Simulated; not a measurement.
# Mg2, r2SCAN: a self-consistent calculation at fixed positions

Program: an electronic-structure code (development build), plane waves with its own PAW datasets. The system is an isolated atom, molecule or cluster in a periodic box.

## Input

Lengths are in Å, energies in eV and positions fractional. Keys for the starting density, mixing and convergence are left out.

```yaml
crystal:
  lattice:
    - [11.305745, 0.0, 0.0]
    - [0.0, 9.245636, 0.0]
    - [0.0, 0.0, 10.968309]
  atoms:
    - { symbol: Mg, position: [0.407507952, 0.49445051, 0.558781475], spin: 1.0 }
    - { symbol: Mg, position: [0.592492048, 0.50554949, 0.441218525], spin: 1.0 }
kpoints:
  mp_grid: { grid: [1, 1, 1], shift: [0.0, 0.0, 0.0] }
magnetization:
  spin_polarized: true
scf:
  occupations: { method: gaussian, width: 0.0136 }
hamiltonian:
  pseudopotentials: { kind: paw }
  xc: r2scan
basis:
  ecutwfc: 500
```

## Result

- Free energy: -3848.6072 eV per cell, -1924.3036 eV per atom (its zero depends on the PAW datasets)
- Energy extrapolated to zero smearing: -3848.6072 eV per cell
- Valence electrons: 20
- k-points at the start of the run: 1 (the crystal's symmetry wasn't imposed)
- Spin: collinear, with every site's spin moment under 0.01 μB

Electrons near each atom are the smooth valence density's integral over a sphere (radii in Å: Mg 1.40). The spheres may overlap, only waves up to 11 Å⁻¹ are summed, and the values aren't ionic charges.

| Atom | Electrons |
|---|---|
| Mg 1 | 8.82 |
| Mg 2 | 8.82 |

Long-wave Fourier components of the smooth valence density, as its integral over the cell times exp(-iG·r), in electrons:

| h k l | d, Å | Re | Im |
|---|---|---|---|
| 1 0 0 | 11.306 | -16.0 | 0.00 |
| 0 0 1 | 10.968 | -17.9 | 0.00 |
| 0 1 0 | 9.246 | -18.9 | 0.00 |
| 1 0 1 | 7.872 | 18.1 | 0.00 |
| 1 0 -1 | 7.872 | 10.6 | 0.00 |
| 1 1 0 | 7.157 | 14.9 | 0.00 |
| 1 -1 0 | 7.157 | 15.6 | 0.00 |
| 0 1 1 | 7.069 | 17.2 | 0.00 |
| 0 1 -1 | 7.069 | 16.8 | 0.00 |
| 1 1 1 | 5.994 | -17.2 | 0.00 |
| 1 1 -1 | 5.994 | -9.69 | 0.00 |
| 1 -1 1 | 5.994 | -17.4 | 0.00 |
| 1 -1 -1 | 5.994 | -10.7 | 0.00 |
| 2 0 0 | 5.653 | 6.82 | 0.00 |

This state isn't known to be the ground state.
